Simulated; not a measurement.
# Ni2Br8, PBE +U: a self-consistent calculation at fixed positions

Program: an electronic-structure code (development build), plane waves with its own PAW datasets. The cell is a known structure type with other elements put in, at an estimated volume. It was generated, and needn't be a real material.

## Input

Lengths are in Å, energies in eV and positions fractional. Keys for the starting density, mixing and convergence are left out.

```yaml
crystal:
  lattice:
    - [0.0, 7.167042, 0.0]
    - [4.116621, -3.583521, 4.668002]
    - [4.477223, 3.583521, -4.668002]
  atoms:
    - { symbol: Ni, position: [0.2168, 0.0, 0.0] }
    - { symbol: Ni, position: [0.7832, 0.0, 0.0] }
    - { symbol: Br, position: [0.2175, 0.2574, 0.8224] }
    - { symbol: Br, position: [0.7825, 0.7426, 0.1776] }
    - { symbol: Br, position: [0.29182, 0.74746, 0.69362] }
    - { symbol: Br, position: [0.23798, 0.25254, 0.30638] }
    - { symbol: Br, position: [0.70818, 0.25254, 0.30638] }
    - { symbol: Br, position: [0.76202, 0.74746, 0.69362] }
    - { symbol: Br, position: [0.6951, 0.2212, 0.831] }
    - { symbol: Br, position: [0.3049, 0.7788, 0.169] }
kpoints:
  mp_grid: { grid: [3, 3, 3], shift: [0.0, 0.5, 0.0] }
magnetization:
  spin_polarized: true
  magnetic_field: 13.59
scf:
  occupations: { method: fermi_dirac }
hamiltonian:
  pseudopotentials: { kind: paw }
  xc: pbe
  hubbard:
    projectors: all-electron-ortho-atomic
    sites: [{ species: Ni, l: d, u_eff: 5.01 }]
basis:
  ecutwfc: 420
```

## Result

- Free energy: -33941.8560 eV per cell, -3394.1856 eV per atom (its zero depends on the PAW datasets)
- Energy extrapolated to zero smearing: -33941.6097 eV per cell
- Valence electrons: 92
- k-points at the start of the run: 10
- Spin: collinear
- Total spin moment of the cell: about 2.1 μB

Electrons near each atom are the smooth valence density's integral over a sphere (radii in Å: Ni 1.38, Br 1.40). The spheres may overlap, only waves up to 11 Å⁻¹ are summed, and the values aren't ionic charges. The spin moments are the program's own, from other spheres that don't overlap.

| Atom | Electrons | Spin moment, μB |
|---|---|---|
| Ni 1 | 17.17 | 1.51 |
| Ni 2 | 17.17 | 1.51 |
| Br 3 | 5.97 | -0.03 |
| Br 4 | 5.97 | -0.03 |
| Br 5 | 5.89 | -0.10 |
| Br 6 | 5.89 | -0.10 |
| Br 7 | 5.89 | -0.10 |
| Br 8 | 5.89 | -0.10 |
| Br 9 | 5.89 | -0.12 |
| Br 10 | 5.89 | -0.12 |

Long-wave Fourier components of the smooth valence density, as its integral over the cell times exp(-iG·r), in electrons:

| h k l | d, Å | Re | Im |
|---|---|---|---|
| 0 0 1 | 6.446 | 35.9 | 0.00 |
| 0 1 0 | 6.202 | 34.2 | 0.00 |
| 1 0 0 | 5.685 | 3.32 | 0.00 |
| 1 -1 1 | 5.685 | 3.32 | 0.00 |
| 1 0 1 | 5.503 | 6.87 | 0.00 |
| 1 -1 0 | 5.503 | 6.87 | 0.00 |
| 0 1 -1 | 4.668 | 33.0 | 0.00 |
| 0 1 1 | 4.294 | 30.0 | 0.00 |
| 1 0 -1 | 3.604 | 5.64 | 0.00 |
| 1 -1 2 | 3.604 | 5.64 | 0.00 |
| 2 -1 1 | 3.583 | -26.1 | 0.00 |
| 1 1 0 | 3.517 | 4.78 | 0.00 |
| 1 -2 1 | 3.517 | 4.78 | 0.00 |
| 1 0 2 | 3.466 | 7.25 | 0.00 |

This state isn't known to be the ground state.
